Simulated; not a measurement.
# O24Ti12, a composed functional: a self-consistent calculation at fixed positions

Program: an electronic-structure code (development build), plane waves with its own PAW datasets. The cell is a slab in vacuum. It was generated, and needn't be a real material.

## Input

Lengths are in Å, energies in eV and positions fractional. Keys for the starting density, mixing and convergence are left out.

```yaml
crystal:
  lattice:
    - [6.547091, 0.0, 0.0]
    - [-2.882546, -12.246732, 0.0]
    - [0.0, 0.0, 23.596056]
  atoms:
    - { symbol: O, position: [0.947693, 0.689422, 0.091384] }
    - { symbol: O, position: [0.997448, 0.793887, 0.24338] }
    - { symbol: O, position: [0.03343, 0.885796, 0.403086] }
    - { symbol: O, position: [0.105755, 0.402416, 0.059308] }
    - { symbol: O, position: [0.143417, 0.501573, 0.212707] }
    - { symbol: O, position: [0.162932, 0.588668, 0.368215] }
    - { symbol: Ti, position: [0.583251, 0.922526, 0.053871] }
    - { symbol: Ti, position: [0.646693, 0.024052, 0.203751] }
    - { symbol: Ti, position: [0.691929, 0.12586, 0.363186] }
    - { symbol: Ti, position: [0.427353, 0.159705, 0.09826] }
    - { symbol: Ti, position: [0.472623, 0.258302, 0.254451] }
    - { symbol: Ti, position: [0.496226, 0.355093, 0.405606] }
    - { symbol: O, position: [0.409135, 0.783962, 0.074734] }
    - { symbol: O, position: [0.462278, 0.886268, 0.230523] }
    - { symbol: O, position: [0.485468, 0.983823, 0.386475] }
    - { symbol: O, position: [0.620399, 0.306452, 0.076683] }
    - { symbol: O, position: [0.664073, 0.40346, 0.229487] }
    - { symbol: O, position: [0.719441, 0.502194, 0.378618] }
    - { symbol: O, position: [0.885262, 0.905844, 0.063319] }
    - { symbol: O, position: [0.937629, 0.000879, 0.21397] }
    - { symbol: O, position: [0.977768, 0.101612, 0.366237] }
    - { symbol: O, position: [0.163265, 0.190919, 0.096969] }
    - { symbol: O, position: [0.187986, 0.277283, 0.246701] }
    - { symbol: O, position: [0.226836, 0.38385, 0.403258] }
    - { symbol: O, position: [0.323611, 0.966896, 0.049002] }
    - { symbol: O, position: [0.363886, 0.061153, 0.201025] }
    - { symbol: O, position: [0.398108, 0.164717, 0.356442] }
    - { symbol: O, position: [0.71021, 0.132847, 0.104618] }
    - { symbol: O, position: [0.751122, 0.219599, 0.25846] }
    - { symbol: O, position: [0.801492, 0.316848, 0.408563] }
    - { symbol: Ti, position: [0.120506, 0.851081, 0.071597] }
    - { symbol: Ti, position: [0.148777, 0.943979, 0.222442] }
    - { symbol: Ti, position: [0.209911, 0.03913, 0.377391] }
    - { symbol: Ti, position: [0.92967, 0.243846, 0.083161] }
    - { symbol: Ti, position: [0.972613, 0.349762, 0.234853] }
    - { symbol: Ti, position: [0.02508, 0.447908, 0.391128] }
kpoints:
  mp_grid: { grid: [3, 2, 1], shift: [0.5, 0.5, 0.0] }
magnetization:
  spin_polarized: false
scf:
  occupations: { method: fermi_dirac }
  lower_state_search: "off"
hamiltonian:
  pseudopotentials: { kind: paw }
  xc: { exchange: r2scan, correlation: pbe }
basis:
  ecutwfc: 500
```

## Result

- Free energy: -43685.1546 eV per cell, -1213.4765 eV per atom (its zero depends on the PAW datasets)
- Energy extrapolated to zero smearing: -43684.7184 eV per cell
- Valence electrons: 288
- k-points at the start of the run: 3
- Spin: not polarised

Electrons near each atom are the smooth valence density's integral over a sphere (radii in Å: O 0.95, Ti 1.40). The spheres may overlap, only waves up to 11 Å⁻¹ are summed, and the values aren't ionic charges.

| Atom | Electrons |
|---|---|
| O 1 | 5.30 |
| O 2 | 5.37 |
| O 3 | 5.34 |
| O 4 | 5.32 |
| O 5 | 5.33 |
| O 6 | 5.45 |
| Ti 7 | 11.08 |
| Ti 8 | 10.83 |
| Ti 9 | 10.67 |
| Ti 10 | 11.04 |
| Ti 11 | 10.85 |
| Ti 12 | 10.72 |
| O 13 | 5.52 |
| O 14 | 5.48 |
| O 15 | 5.52 |
| O 16 | 5.46 |
| O 17 | 5.46 |
| O 18 | 5.42 |
| O 19 | 5.69 |
| O 20 | 5.79 |
| O 21 | 5.68 |
| O 22 | 5.76 |
| O 23 | 5.71 |
| O 24 | 5.83 |
| O 25 | 5.78 |
| O 26 | 5.73 |
| O 27 | 5.73 |
| O 28 | 5.77 |
| O 29 | 5.68 |
| O 30 | 5.63 |
| Ti 31 | 11.38 |
| Ti 32 | 11.79 |
| Ti 33 | 11.33 |
| Ti 34 | 11.30 |
| Ti 35 | 11.01 |
| Ti 36 | 11.71 |

Long-wave Fourier components of the smooth valence density, as its integral over the cell times exp(-iG·r), in electrons:

| h k l | d, Å | Re | Im |
|---|---|---|---|
| 0 0 1 | 23.596 | 25.5 | -201 |
| 0 1 0 | 12.247 | 54.8 | -68.5 |
| 0 0 2 | 11.798 | -25.8 | -7.88 |
| 0 1 1 | 10.870 | -19.9 | -20.3 |
| 0 1 -1 | 10.870 | 89.9 | 55.1 |
| 0 1 2 | 8.497 | 12.9 | -10.3 |
| 0 1 -2 | 8.497 | -24.1 | 54.2 |
| 0 0 3 | 7.865 | 27.2 | -76.2 |
| 0 1 3 | 6.618 | -10.6 | -14.7 |
| 0 1 -3 | 6.618 | 9.21 | 3.50 |
| 1 0 0 | 6.373 | 11.6 | -12.0 |
| 1 -1 0 | 6.272 | -42.2 | -25.1 |
| 1 0 1 | 6.152 | -8.04 | -8.64 |
| 1 0 -1 | 6.152 | 6.85 | 8.99 |

This state isn't known to be the ground state.
